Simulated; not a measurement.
# Mg4Ga4N4, PBE: a self-consistent calculation at fixed positions

Program: an electronic-structure code (development build), plane waves with its own PAW datasets. The cell is a known structure type with other elements put in, then strained and with its atoms displaced. It was generated, and needn't be a real material.

## Input

Lengths are in Å, energies in eV and positions fractional. Keys for the starting density, mixing and convergence are left out.

```yaml
crystal:
  lattice:
    - [7.504121, -0.068091, -0.187826]
    - [-0.033357, 3.75141, 0.056283]
    - [-0.131563, 0.080474, 5.277391]
  atoms:
    - { symbol: Mg, position: [0.148522, 0.257726, 0.020822] }
    - { symbol: Mg, position: [0.338183, 0.741785, 0.511367] }
    - { symbol: Mg, position: [0.656922, 0.280307, 0.482992] }
    - { symbol: Mg, position: [0.850542, 0.746752, 0.983514] }
    - { symbol: Ga, position: [0.082327, 0.254481, 0.517812] }
    - { symbol: Ga, position: [0.395862, 0.75733, 0.030991] }
    - { symbol: Ga, position: [0.592955, 0.25299, 0.961897] }
    - { symbol: Ga, position: [0.90062, 0.72787, 0.467783] }
    - { symbol: "N", position: [0.377574, 0.278902, 0.259909] }
    - { symbol: "N", position: [0.112757, 0.725416, 0.772262] }
    - { symbol: "N", position: [0.882302, 0.205538, 0.236622] }
    - { symbol: "N", position: [0.593952, 0.747895, 0.710928] }
kpoints:
  mp_grid: { grid: [3, 5, 4], shift: [0.0, 0.0, 0.0] }
magnetization:
  spin_polarized: false
scf:
  occupations: { method: fermi_dirac }
  lower_state_search: "off"
hamiltonian:
  pseudopotentials: { kind: paw }
  xc: pbe
total_charge: 1
basis:
  ecutwfc: 420
```

## Result

- Free energy: -24369.4674 eV per cell, -2030.7889 eV per atom (its zero depends on the PAW datasets)
- Energy extrapolated to zero smearing: -24369.4205 eV per cell
- Valence electrons: 111
- k-points at the start of the run: 31
- Spin: not polarised

Electrons near each atom are the smooth valence density's integral over a sphere (radii in Å: Mg 1.40, Ga 1.40, N 1.02). The spheres may overlap, only waves up to 11 Å⁻¹ are summed, and the values aren't ionic charges.

| Atom | Electrons |
|---|---|
| Mg 1 | 9.37 |
| Mg 2 | 9.29 |
| Mg 3 | 9.25 |
| Mg 4 | 9.20 |
| Ga 5 | 12.45 |
| Ga 6 | 12.30 |
| Ga 7 | 12.24 |
| Ga 8 | 12.47 |
| N 9 | 4.73 |
| N 10 | 4.72 |
| N 11 | 4.78 |
| N 12 | 4.70 |

Long-wave Fourier components of the smooth valence density, as its integral over the cell times exp(-iG·r), in electrons:

| h k l | d, Å | Re | Im |
|---|---|---|---|
| 1 0 0 | 7.496 | 1.37 | -0.26 |
| 0 0 1 | 5.271 | -0.69 | -1.20 |
| 1 0 -1 | 4.416 | -13.7 | -0.41 |
| 1 0 1 | 4.215 | -15.1 | -3.25 |
| 0 1 0 | 3.750 | -4.15 | 0.21 |
| 2 0 0 | 3.748 | 6.25 | 1.42 |
| 1 -1 0 | 3.376 | -1.48 | 0.24 |
| 1 1 0 | 3.331 | 1.37 | -0.69 |
| 2 0 -1 | 3.129 | -17.4 | -1.55 |
| 0 1 1 | 3.099 | -6.66 | -0.96 |
| 0 1 -1 | 3.014 | 12.7 | 0.36 |
| 2 0 1 | 2.986 | 16.5 | 2.12 |
| 1 -1 -1 | 2.909 | 0.55 | 2.12 |
| 1 1 1 | 2.821 | -2.86 | 2.65 |

This state isn't known to be the ground state.
